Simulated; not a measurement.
# Fe2Sb2, LDA +U: a self-consistent calculation at fixed positions

Program: an electronic-structure code (development build), plane waves with its own PAW datasets. The cell is a known structure type with other elements put in, at an estimated volume. It was generated, and needn't be a real material.

## Input

Lengths are in Å, energies in eV and positions fractional. Keys for the starting density, mixing and convergence are left out.

```yaml
crystal:
  lattice:
    - [5.58637305, 2.79318653, 2.79318653]
    - [2.79318653, 5.58637305, 2.79318653]
    - [2.79318653, 2.79318653, 5.58637305]
  symmetry: { detect: false, time_reversal: true }
  atoms:
    - { symbol: Fe, position: [0.0, 0.0, 0.0], spin: 5.0 }
    - { symbol: Fe, position: [0.5, 0.5, 0.5], spin: 5.0 }
    - { symbol: Sb, position: [0.25, 0.25, 0.25] }
    - { symbol: Sb, position: [0.75, 0.75, 0.75] }
kpoints:
  mp_grid: { grid: [5, 5, 5], shift: [0.0, 0.0, 0.0] }
magnetization:
  spin_polarized: true
scf:
  occupations: { method: fermi_dirac }
hamiltonian:
  pseudopotentials: { kind: paw }
  xc: lda
  hubbard:
    projectors: all-electron-ortho-atomic
    sites: [{ species: Fe, l: d, u_eff: 4.05 }]
basis:
  ecutwfc: 420
```

## Result

- Free energy: -21505.1172 eV per cell, -5376.2793 eV per atom (its zero depends on the PAW datasets)
- Energy extrapolated to zero smearing: -21505.0869 eV per cell
- Valence electrons: 62
- k-points at the start of the run: 63
- Spin: collinear
- Total spin moment of the cell: about 6.2 μB

Electrons near each atom are the smooth valence density's integral over a sphere (radii in Å: Fe 1.40, Sb 1.40). The spheres may overlap, only waves up to 11 Å⁻¹ are summed, and the values aren't ionic charges. The spin moments are the program's own, from other spheres that don't overlap.

| Atom | Electrons | Spin moment, μB |
|---|---|---|
| Fe 1 | 15.21 | 3.18 |
| Fe 2 | 15.21 | 3.18 |
| Sb 3 | 13.16 | -0.11 |
| Sb 4 | 13.16 | -0.11 |

Long-wave Fourier components of the smooth valence density, as its integral over the cell times exp(-iG·r), in electrons:

| h k l | d, Å | Re | Im |
|---|---|---|---|
| 0 0 1 | 3.369 | 0.05 | 0.00 |
| 1 0 0 | 3.369 | -0.05 | 0.00 |
| 2 2 2 | 3.225 | 4.81 | 0.00 |
| 1 1 0 | 3.225 | 4.82 | 0.00 |
| 0 1 1 | 3.225 | 4.82 | 0.00 |
| 1 0 1 | 3.225 | 4.82 | 0.00 |
| 1 1 2 | 2.793 | 38.4 | 0.00 |
| 1 2 1 | 2.793 | 38.3 | 0.00 |
| 2 1 1 | 2.793 | 38.4 | 0.00 |
| 2 2 3 | 2.150 | 0.16 | 0.00 |
| 3 2 2 | 2.150 | -0.16 | 0.00 |
| 2 3 3 | 1.975 | 28.1 | 0.00 |
| 3 3 2 | 1.975 | 28.1 | 0.00 |
| 3 2 3 | 1.975 | 28.2 | 0.00 |

This state isn't known to be the ground state.
